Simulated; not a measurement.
# HCl2, r2SCAN: a self-consistent calculation at fixed positions

Program: an electronic-structure code (development build), plane waves with its own PAW datasets. The cell is a known structure type with other elements put in, then strained and with its atoms displaced. It was generated, and needn't be a real material.

## Input

Lengths are in Å, energies in eV and positions fractional. Keys for the starting density, mixing and convergence are left out.

```yaml
crystal:
  lattice:
    - [3.505096, -0.04738, -0.044772]
    - [-1.79358, 3.031622, 0.143237]
    - [-1.839742, 1.255476, 6.007889]
  atoms:
    - { symbol: H, position: [0.001777, 0.033586, 0.000135] }
    - { symbol: Cl, position: [0.24935, 0.736887, 0.769196] }
    - { symbol: Cl, position: [0.751081, 0.235687, 0.238942] }
kpoints:
  mp_grid: { grid: [6, 6, 3], shift: [0.5, 0.0, 0.0] }
magnetization:
  spin_polarized: false
scf:
  occupations: { method: cold, width: 0.0938 }
  lower_state_search: "off"
hamiltonian:
  pseudopotentials: { kind: paw }
  xc: r2scan
basis:
  ecutwfc: 500
```

## Result

- Free energy: -2180.4151 eV per cell, -726.8050 eV per atom (its zero depends on the PAW datasets)
- Energy extrapolated to zero smearing: -2180.4155 eV per cell
- Valence electrons: 15
- k-points at the start of the run: 54
- Spin: not polarised

Electrons near each atom are the smooth valence density's integral over a sphere (radii in Å: H 0.66, Cl 1.28). The spheres may overlap, only waves up to 11 Å⁻¹ are summed, and the values aren't ionic charges.

| Atom | Electrons |
|---|---|
| H 1 | 0.30 |
| Cl 2 | 5.92 |
| Cl 3 | 5.91 |

Long-wave Fourier components of the smooth valence density, as its integral over the cell times exp(-iG·r), in electrons:

| h k l | d, Å | Re | Im |
|---|---|---|---|
| 0 0 1 | 5.930 | 1.85 | -0.03 |
| 1 -1 -1 | 3.046 | -0.30 | 0.14 |
| 0 0 2 | 2.965 | -6.12 | 0.35 |
| 1 0 0 | 2.960 | 0.44 | 0.00 |
| 0 1 0 | 2.921 | 0.39 | -0.10 |
| 0 1 1 | 2.913 | -6.09 | -0.51 |
| 1 -1 0 | 2.841 | -5.88 | 0.66 |
| 1 0 -1 | 2.820 | -5.80 | -0.16 |
| 1 -1 -2 | 2.595 | 5.53 | -0.11 |
| 1 0 1 | 2.505 | 5.26 | -0.14 |
| 0 1 -1 | 2.402 | 4.80 | 0.42 |
| 0 1 2 | 2.387 | -0.60 | -0.10 |
| 1 0 -2 | 2.269 | -0.55 | -0.05 |
| 1 -1 1 | 2.254 | -0.13 | 0.10 |

This state isn't known to be the ground state.
